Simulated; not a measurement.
# Sr3In2Cl2O5, a composed functional: a self-consistent calculation at fixed positions

Program: an electronic-structure code (development build), plane waves with its own PAW datasets. The cell is a known structure type with other elements put in, then strained and with its atoms displaced. It was generated, and needn't be a real material.

## Input

Lengths are in Å, energies in eV and positions fractional. Keys for the starting density, mixing and convergence are left out.

```yaml
crystal:
  lattice:
    - [-0.023152, 4.083223, -0.018371]
    - [4.26085, -0.023152, -0.059401]
    - [2.293641, 2.084093, -11.8951]
  atoms:
    - { symbol: Sr, position: [0.490836, 0.5064, 0.000846] }
    - { symbol: Sr, position: [0.324818, 0.335154, 0.317153] }
    - { symbol: Sr, position: [0.658625, 0.654587, 0.680059] }
    - { symbol: In, position: [0.108059, 0.102006, 0.831368] }
    - { symbol: In, position: [0.897033, 0.948978, 0.167155] }
    - { symbol: Cl, position: [0.202204, 0.217688, 0.588371] }
    - { symbol: Cl, position: [0.801516, 0.796922, 0.410854] }
    - { symbol: O, position: [0.606117, 0.092748, 0.808508] }
    - { symbol: O, position: [0.081108, 0.591585, 0.814189] }
    - { symbol: O, position: [0.39172, 0.924862, 0.185083] }
    - { symbol: O, position: [0.893311, 0.400992, 0.190025] }
    - { symbol: O, position: [0.99456, 0.995307, 0.001102] }
kpoints:
  mp_grid: { grid: [5, 4, 2], shift: [0.5, 0.0, 0.0] }
magnetization:
  spin_polarized: false
scf:
  occupations: { method: methfessel_paxton, width: 0.1362 }
  lower_state_search: "off"
hamiltonian:
  pseudopotentials: { kind: paw }
  xc: { exchange: { pbe: 0.15, rpw86: 0.85 }, correlation: pbe }
basis:
  ecutwfc: 420
```

## Result

- Free energy: -27066.1830 eV per cell, -2255.5153 eV per atom (its zero depends on the PAW datasets)
- Energy extrapolated to zero smearing: -27066.1830 eV per cell
- Valence electrons: 100
- k-points at the start of the run: 22
- Spin: not polarised

Electrons near each atom are the smooth valence density's integral over a sphere (radii in Å: Sr 1.40, In 1.40, Cl 1.28, O 0.95). The spheres may overlap, only waves up to 11 Å⁻¹ are summed, and the values aren't ionic charges.

| Atom | Electrons |
|---|---|
| Sr 1 | 7.93 |
| Sr 2 | 8.06 |
| Sr 3 | 8.05 |
| In 4 | 11.94 |
| In 5 | 12.02 |
| Cl 6 | 6.26 |
| Cl 7 | 6.26 |
| O 8 | 5.72 |
| O 9 | 5.69 |
| O 10 | 5.73 |
| O 11 | 5.71 |
| O 12 | 5.75 |

Long-wave Fourier components of the smooth valence density, as its integral over the cell times exp(-iG·r), in electrons:

| h k l | d, Å | Re | Im |
|---|---|---|---|
| 0 0 1 | 11.852 | 17.3 | -0.10 |
| 0 0 2 | 5.926 | -19.0 | -0.53 |
| 0 1 1 | 4.213 | 10.3 | -2.83 |
| 0 1 0 | 4.171 | 11.5 | -3.29 |
| 1 0 1 | 4.030 | 10.9 | -0.49 |
| 1 0 0 | 4.017 | 11.0 | -0.10 |
| 0 0 3 | 3.951 | -13.6 | -0.34 |
| 0 1 2 | 3.795 | 2.15 | 1.45 |
| 0 1 -1 | 3.705 | 5.61 | 1.08 |
| 1 0 2 | 3.641 | 5.54 | 0.60 |
| 1 0 -1 | 3.614 | 2.29 | 0.27 |
| 0 1 3 | 3.215 | -9.46 | 1.72 |
| 0 1 -2 | 3.124 | -8.43 | 3.51 |
| 1 0 3 | 3.108 | -7.69 | -0.09 |

This state isn't known to be the ground state.
